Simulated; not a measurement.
# Ba16O16, PBE +U: a self-consistent calculation at fixed positions

Program: an electronic-structure code (development build), plane waves with its own PAW datasets. The cell is a crystal's, with a point defect. It was generated, and needn't be a real material.

## Input

Lengths are in Å, energies in eV and positions fractional. Keys for the starting density, mixing and convergence are left out.

```yaml
crystal:
  lattice:
    - [-5.48973208, 5.48973208, 5.48973208]
    - [5.48973208, -5.48973208, 5.48973208]
    - [5.48973208, 5.48973208, -5.48973208]
  atoms:
    - { symbol: Ba, position: [0.991374065, 0.991374065, 0.0] }
    - { symbol: Ba, position: [0.991374065, 0.25, 0.741374065] }
    - { symbol: Ba, position: [0.0, 0.5, 0.5] }
    - { symbol: Ba, position: [0.0, 0.75, 0.25] }
    - { symbol: Ba, position: [0.25, 0.991374065, 0.741374065] }
    - { symbol: Ba, position: [0.25, 0.25, 0.5] }
    - { symbol: Ba, position: [0.25, 0.508625935, 0.258625935] }
    - { symbol: Ba, position: [0.25, 0.75, 0.0] }
    - { symbol: Ba, position: [0.5, 0.0, 0.5] }
    - { symbol: Ba, position: [0.508625935, 0.25, 0.258625935] }
    - { symbol: Ba, position: [0.508625935, 0.508625935, 0.0] }
    - { symbol: Ba, position: [0.5, 0.75, 0.75] }
    - { symbol: Ba, position: [0.75, 0.0, 0.25] }
    - { symbol: Ba, position: [0.75, 0.25, 0.0] }
    - { symbol: Ba, position: [0.75, 0.5, 0.75] }
    - { symbol: Ba, position: [0.75, 0.75, 0.5] }
    - { symbol: O, position: [0.5, 0.5, 0.5] }
    - { symbol: O, position: [0.5, 0.75, 0.25] }
    - { symbol: O, position: [0.5, 0.0, 0.0] }
    - { symbol: O, position: [0.5, 0.25, 0.75] }
    - { symbol: O, position: [0.75, 0.5, 0.25] }
    - { symbol: O, position: [0.75, 0.75, 0.0] }
    - { symbol: O, position: [0.75, 0.0, 0.75] }
    - { symbol: O, position: [0.75, 0.25, 0.5] }
    - { symbol: O, position: [0.0, 0.5, 0.0] }
    - { symbol: O, position: [0.0, 0.75, 0.75] }
    - { symbol: O, position: [0.0, 0.0, 0.5] }
    - { symbol: O, position: [0.0, 0.25, 0.25] }
    - { symbol: O, position: [0.25, 0.5, 0.75] }
    - { symbol: O, position: [0.25, 0.75, 0.5] }
    - { symbol: O, position: [0.25, 0.0, 0.25] }
    - { symbol: O, position: [0.25, 0.25, 0.0], spin: 1.0 }
kpoints:
  mp_grid: { grid: [3, 3, 3], shift: [0.0, 0.0, 0.0] }
magnetization:
  spin_polarized: true
scf:
  occupations: { method: fermi_dirac, width: 0.015 }
hamiltonian:
  pseudopotentials: { kind: paw }
  xc: pbe
  hubbard:
    projectors: all-electron-ortho-atomic
    sites: [{ species: O, l: p, u_eff: 5.93 }]
basis:
  ecutwfc: 420
total_charge: 1
```

## Result

- Free energy: -104298.7055 eV per cell, -3259.3345 eV per atom (its zero depends on the PAW datasets)
- Energy extrapolated to zero smearing: -104298.7055 eV per cell
- Valence electrons: 255
- k-points at the start of the run: 14 (the crystal's symmetry wasn't imposed)
- Spin: collinear

Electrons near each atom are the smooth valence density's integral over a sphere (radii in Å: Ba 1.40, O 0.95). The spheres may overlap, only waves up to 11 Å⁻¹ are summed, and the values aren't ionic charges. The spin moments are the program's own, from other spheres that don't overlap.

| Atom | Electrons | Spin moment, μB |
|---|---|---|
| Ba 1 | 7.40 | 0.00 |
| Ba 2 | 7.40 | 0.00 |
| Ba 3 | 7.41 | 0.00 |
| Ba 4 | 7.41 | 0.00 |
| Ba 5 | 7.40 | 0.00 |
| Ba 6 | 7.41 | 0.00 |
| Ba 7 | 7.40 | 0.00 |
| Ba 8 | 7.41 | 0.00 |
| Ba 9 | 7.41 | 0.00 |
| Ba 10 | 7.40 | 0.00 |
| Ba 11 | 7.40 | 0.00 |
| Ba 12 | 7.41 | 0.00 |
| Ba 13 | 7.41 | 0.00 |
| Ba 14 | 7.41 | 0.00 |
| Ba 15 | 7.41 | 0.00 |
| Ba 16 | 7.41 | 0.00 |
| O 17 | 5.67 | 0.00 |
| O 18 | 5.67 | 0.00 |
| O 19 | 5.67 | 0.00 |
| O 20 | 5.67 | 0.00 |
| O 21 | 5.67 | 0.00 |
| O 22 | 5.69 | 0.01 |
| O 23 | 5.67 | 0.00 |
| O 24 | 5.69 | 0.01 |
| O 25 | 5.67 | 0.00 |
| O 26 | 5.67 | 0.00 |
| O 27 | 5.67 | 0.00 |
| O 28 | 5.67 | 0.00 |
| O 29 | 5.67 | 0.00 |
| O 30 | 5.69 | 0.01 |
| O 31 | 5.67 | 0.00 |
| O 32 | 5.44 | 0.91 |

Long-wave Fourier components of the smooth valence density, as its integral over the cell times exp(-iG·r), in electrons:

| h k l | d, Å | Re | Im |
|---|---|---|---|
| 0 0 1 | 7.764 | -2.03 | 0.00 |
| 0 1 0 | 7.764 | 0.00 | 2.01 |
| 0 1 -1 | 7.764 | 0.00 | 2.01 |
| 1 0 0 | 7.764 | 0.00 | 2.03 |
| 1 0 -1 | 7.764 | 0.00 | 2.03 |
| 1 -1 0 | 7.764 | -2.01 | 0.00 |
| 1 1 -1 | 5.490 | 0.39 | 0.00 |
| 1 -1 1 | 5.490 | -0.39 | 0.00 |
| 1 -1 -1 | 5.490 | -0.39 | 0.00 |
| 0 1 1 | 4.482 | 0.00 | 1.51 |
| 0 1 -2 | 4.482 | 0.00 | 1.51 |
| 1 0 1 | 4.482 | 0.00 | 1.54 |
| 1 0 -2 | 4.482 | 0.00 | 1.54 |
| 1 -2 0 | 4.482 | 0.00 | -1.42 |

This state isn't known to be the ground state.
